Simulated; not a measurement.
# Li2Ga4Pd2, r2SCAN: a self-consistent calculation at fixed positions

Program: an electronic-structure code (development build), plane waves with its own PAW datasets. The cell is strained, with displaced atoms. It was generated, and needn't be a real material.

## Input

Lengths are in Å, energies in eV and positions fractional. Keys for the starting density, mixing and convergence are left out.

```yaml
crystal:
  lattice:
    - [-3.119418, -0.026783, 3.126136]
    - [3.047412, 0.028044, 3.05413]
    - [0.054827, 6.212823, 0.001262]
  atoms:
    - { symbol: Li, position: [0.005151, 0.953881, 0.964521] }
    - { symbol: Li, position: [0.497031, 0.52537, 0.511313] }
    - { symbol: Ga, position: [0.977906, 0.557777, 0.273522] }
    - { symbol: Ga, position: [0.476904, 0.051244, 0.76145] }
    - { symbol: Ga, position: [0.059044, 0.470966, 0.758906] }
    - { symbol: Ga, position: [0.472436, 0.967978, 0.274413] }
    - { symbol: Pd, position: [0.050672, 0.044642, 0.512754] }
    - { symbol: Pd, position: [0.473603, 0.508314, 0.010112] }
kpoints:
  mp_grid: { grid: [4, 4, 3], shift: [0.0, 0.0, 0.0] }
magnetization:
  spin_polarized: false
scf:
  occupations: { method: fermi_dirac, width: 0.1051 }
  lower_state_search: "off"
hamiltonian:
  pseudopotentials: { kind: paw }
  xc: r2scan
basis:
  ecutwfc: 500
```

## Result

- Free energy: -29545.8345 eV per cell, -3693.2293 eV per atom (its zero depends on the PAW datasets)
- Energy extrapolated to zero smearing: -29545.8050 eV per cell
- Valence electrons: 94
- k-points at the start of the run: 26
- Spin: not polarised

Electrons near each atom are the smooth valence density's integral over a sphere (radii in Å: Li 1.40, Ga 1.40, Pd 1.40). The spheres may overlap, only waves up to 11 Å⁻¹ are summed, and the values aren't ionic charges.

| Atom | Electrons |
|---|---|
| Li 1 | 3.05 |
| Li 2 | 2.98 |
| Ga 3 | 12.03 |
| Ga 4 | 12.26 |
| Ga 5 | 12.29 |
| Ga 6 | 12.12 |
| Pd 7 | 17.58 |
| Pd 8 | 17.44 |

Long-wave Fourier components of the smooth valence density, as its integral over the cell times exp(-iG·r), in electrons:

| h k l | d, Å | Re | Im |
|---|---|---|---|
| 0 0 1 | 6.212 | -2.05 | 1.25 |
| 1 0 0 | 4.416 | -1.10 | -12.9 |
| 0 1 0 | 4.314 | -0.52 | -1.63 |
| 1 0 -1 | 3.620 | -26.7 | 0.15 |
| 1 0 1 | 3.579 | -16.7 | 3.21 |
| 0 1 1 | 3.565 | -11.3 | 4.82 |
| 0 1 -1 | 3.522 | -32.1 | 2.06 |
| 0 0 2 | 3.106 | -8.71 | 5.02 |
| 1 1 0 | 3.090 | -10.4 | -3.12 |
| 1 -1 0 | 3.082 | -6.19 | -1.63 |
| 1 -1 -1 | 2.781 | 5.39 | 0.77 |
| 1 1 1 | 2.767 | -0.73 | 8.38 |
| 1 1 -1 | 2.765 | 7.07 | 8.66 |
| 1 -1 1 | 2.742 | -3.11 | 4.15 |

This state isn't known to be the ground state.
